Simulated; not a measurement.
# NCuLi, PBE: a self-consistent calculation at fixed positions

Program: an electronic-structure code (development build), plane waves with its own PAW datasets. The cell is a known structure type with other elements put in, then strained and with its atoms displaced. It was generated, and needn't be a real material.

## Input

Lengths are in Å, energies in eV and positions fractional. Keys for the starting density, mixing and convergence are left out.

```yaml
crystal:
  lattice:
    - [-0.02556, 2.444317, 2.46302]
    - [2.387877, 0.030082, 2.407378]
    - [2.393667, 2.394465, 0.024292]
  atoms:
    - { symbol: "N", position: [0.989721, 0.025137, 0.001255] }
    - { symbol: Cu, position: [0.732059, 0.755998, 0.767089] }
    - { symbol: Li, position: [0.236854, 0.275084, 0.257916] }
kpoints:
  mp_grid: { grid: [6, 7, 6], shift: [0.5, 0.5, 0.0] }
magnetization:
  spin_polarized: false
scf:
  occupations: { method: fermi_dirac }
  lower_state_search: "off"
hamiltonian:
  pseudopotentials: { kind: paw }
  xc: pbe
basis:
  ecutwfc: 420
```

## Result

- Free energy: -7213.4233 eV per cell, -2404.4744 eV per atom (its zero depends on the PAW datasets)
- Energy extrapolated to zero smearing: -7213.3950 eV per cell
- Valence electrons: 27
- k-points at the start of the run: 126
- Spin: not polarised

Electrons near each atom are the smooth valence density's integral over a sphere (radii in Å: N 1.02, Cu 1.40, Li 1.40). The spheres may overlap, only waves up to 11 Å⁻¹ are summed, and the values aren't ionic charges.

| Atom | Electrons |
|---|---|
| N 1 | 4.79 |
| Cu 2 | 18.88 |
| Li 3 | 3.82 |

Long-wave Fourier components of the smooth valence density, as its integral over the cell times exp(-iG·r), in electrons:

| h k l | d, Å | Re | Im |
|---|---|---|---|
| 1 0 0 | 2.833 | 1.81 | 12.4 |
| 1 1 1 | 2.794 | 2.97 | -12.5 |
| 0 0 1 | 2.756 | 4.56 | 12.0 |
| 0 1 0 | 2.748 | 3.34 | 11.6 |
| 1 1 0 | 2.422 | -11.9 | -1.11 |
| 0 1 1 | 2.403 | -11.8 | 1.77 |
| 1 0 1 | 2.403 | -11.9 | 0.03 |
| 2 1 1 | 1.735 | 12.8 | 0.69 |
| 1 0 -1 | 1.717 | 12.5 | 2.45 |
| 1 -1 0 | 1.706 | 12.5 | 2.11 |
| 1 2 1 | 1.695 | 12.4 | -1.41 |
| 1 1 2 | 1.693 | 12.4 | -1.75 |
| 0 1 -1 | 1.678 | 12.4 | 0.33 |
| 2 1 0 | 1.478 | 2.50 | -7.11 |

This state isn't known to be the ground state.
